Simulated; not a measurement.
# Bi4In2Zn, r2SCAN: a self-consistent calculation at fixed positions

Program: an electronic-structure code (development build), plane waves with its own PAW datasets. The cell is a known structure type with other elements put in, at an estimated volume. It was generated, and needn't be a real material.

## Input

Lengths are in Å, energies in eV and positions fractional. Keys for the starting density, mixing and convergence are left out.

```yaml
crystal:
  lattice:
    - [0.0, 5.926864, 0.0]
    - [5.926864, 0.0, 0.0]
    - [2.963432, 2.963432, -5.925826]
  atoms:
    - { symbol: Bi, position: [0.35, 0.39, 0.74] }
    - { symbol: Bi, position: [0.61, 0.09, 0.26] }
    - { symbol: Bi, position: [0.91, 0.87, 0.74] }
    - { symbol: Bi, position: [0.13, 0.65, 0.26] }
    - { symbol: In, position: [0.75, 0.25, 0.5] }
    - { symbol: Zn, position: [0.0, 0.0, 0.0] }
    - { symbol: In, position: [0.5, 0.5, 0.0] }
kpoints:
  mp_grid: { grid: [4, 4, 3], shift: [0.0, 0.0, 0.0] }
magnetization:
  spin_polarized: false
scf:
  occupations: { method: fermi_dirac }
  lower_state_search: "off"
hamiltonian:
  pseudopotentials: { kind: paw }
  xc: r2scan
basis:
  ecutwfc: 500
```

## Result

- Free energy: -64190.3564 eV per cell, -9170.0509 eV per atom (its zero depends on the PAW datasets)
- Energy extrapolated to zero smearing: -64190.2997 eV per cell
- Valence electrons: 98
- k-points at the start of the run: 26
- Spin: not polarised

Electrons near each atom are the smooth valence density's integral over a sphere (radii in Å: Bi 1.40, In 1.40, Zn 1.40). The spheres may overlap, only waves up to 11 Å⁻¹ are summed, and the values aren't ionic charges.

| Atom | Electrons |
|---|---|
| Bi 1 | 13.02 |
| Bi 2 | 13.02 |
| Bi 3 | 13.02 |
| Bi 4 | 13.02 |
| In 5 | 11.78 |
| Zn 6 | 11.63 |
| In 7 | 11.78 |

Long-wave Fourier components of the smooth valence density, as its integral over the cell times exp(-iG·r), in electrons:

| h k l | d, Å | Re | Im |
|---|---|---|---|
| 0 0 1 | 5.926 | 7.65 | 0.00 |
| 0 1 0 | 5.301 | 1.93 | -6.25 |
| 0 1 1 | 5.301 | 1.93 | 6.25 |
| 1 0 0 | 5.301 | 1.93 | 6.25 |
| 1 0 1 | 5.301 | 1.93 | -6.25 |
| 1 1 1 | 4.191 | 9.31 | 0.00 |
| 1 -1 0 | 4.191 | 9.30 | 0.00 |
| 1 1 0 | 3.422 | 25.9 | 35.2 |
| 1 1 2 | 3.422 | 25.9 | -35.2 |
| 1 -1 1 | 3.422 | 25.9 | 35.2 |
| 1 -1 -1 | 3.422 | 25.9 | -35.2 |
| 0 1 2 | 3.287 | -0.95 | -10.9 |
| 0 1 -1 | 3.287 | -0.95 | 10.9 |
| 1 0 2 | 3.287 | -0.96 | 10.9 |

This state isn't known to be the ground state.
